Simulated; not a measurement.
# Ga4Te7InSr2, BLYP: a self-consistent calculation at fixed positions

Program: an electronic-structure code (development build), plane waves with its own PAW datasets. The cell is a crystal's, with a point defect. It was generated, and needn't be a real material.

## Input

Lengths are in Å, energies in eV and positions fractional. Keys for the starting density, mixing and convergence are left out.

```yaml
crystal:
  lattice:
    - [3.422535, 5.475259, 0.153964]
    - [3.144848, -5.314205, 0.043841]
    - [-0.341433, -0.110247, -11.431867]
  atoms:
    - { symbol: Ga, position: [0.245591, 0.753743, 0.999098] }
    - { symbol: Ga, position: [0.762756, 0.239728, 0.000703] }
    - { symbol: Ga, position: [0.746921, 0.231331, 0.502935] }
    - { symbol: Ga, position: [0.247207, 0.745007, 0.500861] }
    - { symbol: Te, position: [0.507584, 0.007835, 0.678766] }
    - { symbol: Te, position: [0.992929, 0.502399, 0.824855] }
    - { symbol: In, position: [0.507492, 0.000157, 0.327544] }
    - { symbol: Te, position: [0.995717, 0.501131, 0.175236] }
    - { symbol: Te, position: [0.661266, 0.818385, 0.001069] }
    - { symbol: Te, position: [0.327986, 0.174051, 0.002431] }
    - { symbol: Te, position: [0.81869, 0.675311, 0.498822] }
    - { symbol: Te, position: [0.188846, 0.325191, 0.50518] }
    - { symbol: Sr, position: [0.495552, 0.499676, 0.754095] }
    - { symbol: Sr, position: [0.517362, 0.515619, 0.247134] }
kpoints:
  mp_grid: { grid: [3, 4, 2], shift: [0.5, 0.5, 0.0] }
magnetization:
  spin_polarized: false
scf:
  occupations: { method: fermi_dirac }
  lower_state_search: "off"
hamiltonian:
  pseudopotentials: { kind: paw }
  xc: blyp
basis:
  ecutwfc: 420
```

## Result

- Free energy: -76883.7221 eV per cell, -5491.6944 eV per atom (its zero depends on the PAW datasets)
- Energy extrapolated to zero smearing: -76883.6640 eV per cell
- Valence electrons: 197
- k-points at the start of the run: 12
- Spin: not polarised

Electrons near each atom are the smooth valence density's integral over a sphere (radii in Å: Ga 1.40, Te 1.40, In 1.40, Sr 1.40). The spheres may overlap, only waves up to 11 Å⁻¹ are summed, and the values aren't ionic charges.

| Atom | Electrons |
|---|---|
| Ga 1 | 12.36 |
| Ga 2 | 12.33 |
| Ga 3 | 12.25 |
| Ga 4 | 12.27 |
| Te 5 | 14.30 |
| Te 6 | 14.29 |
| In 7 | 11.59 |
| Te 8 | 14.28 |
| Te 9 | 14.37 |
| Te 10 | 14.33 |
| Te 11 | 14.28 |
| Te 12 | 14.29 |
| Sr 13 | 8.06 |
| Sr 14 | 8.06 |

Long-wave Fourier components of the smooth valence density, as its integral over the cell times exp(-iG·r), in electrons:

| h k l | d, Å | Re | Im |
|---|---|---|---|
| 0 0 1 | 11.415 | 1.83 | 3.23 |
| 1 0 0 | 5.726 | -14.1 | 1.99 |
| 0 0 2 | 5.707 | 54.2 | -3.25 |
| 0 1 0 | 5.480 | -16.0 | 0.74 |
| 1 -1 0 | 5.389 | -49.1 | 1.42 |
| 1 0 -1 | 5.248 | -1.14 | 2.02 |
| 0 1 -1 | 5.020 | -1.01 | -1.63 |
| 1 0 1 | 4.997 | 0.89 | -2.60 |
| 1 -1 -1 | 4.907 | -2.81 | 2.08 |
| 0 1 1 | 4.864 | 2.14 | 2.79 |
| 1 -1 1 | 4.840 | -2.82 | -3.01 |
| 1 0 -2 | 4.172 | 10.6 | -3.67 |
| 0 1 -2 | 4.036 | 16.9 | 1.53 |
| 1 -1 -2 | 3.953 | 0.02 | 1.03 |

This state isn't known to be the ground state.
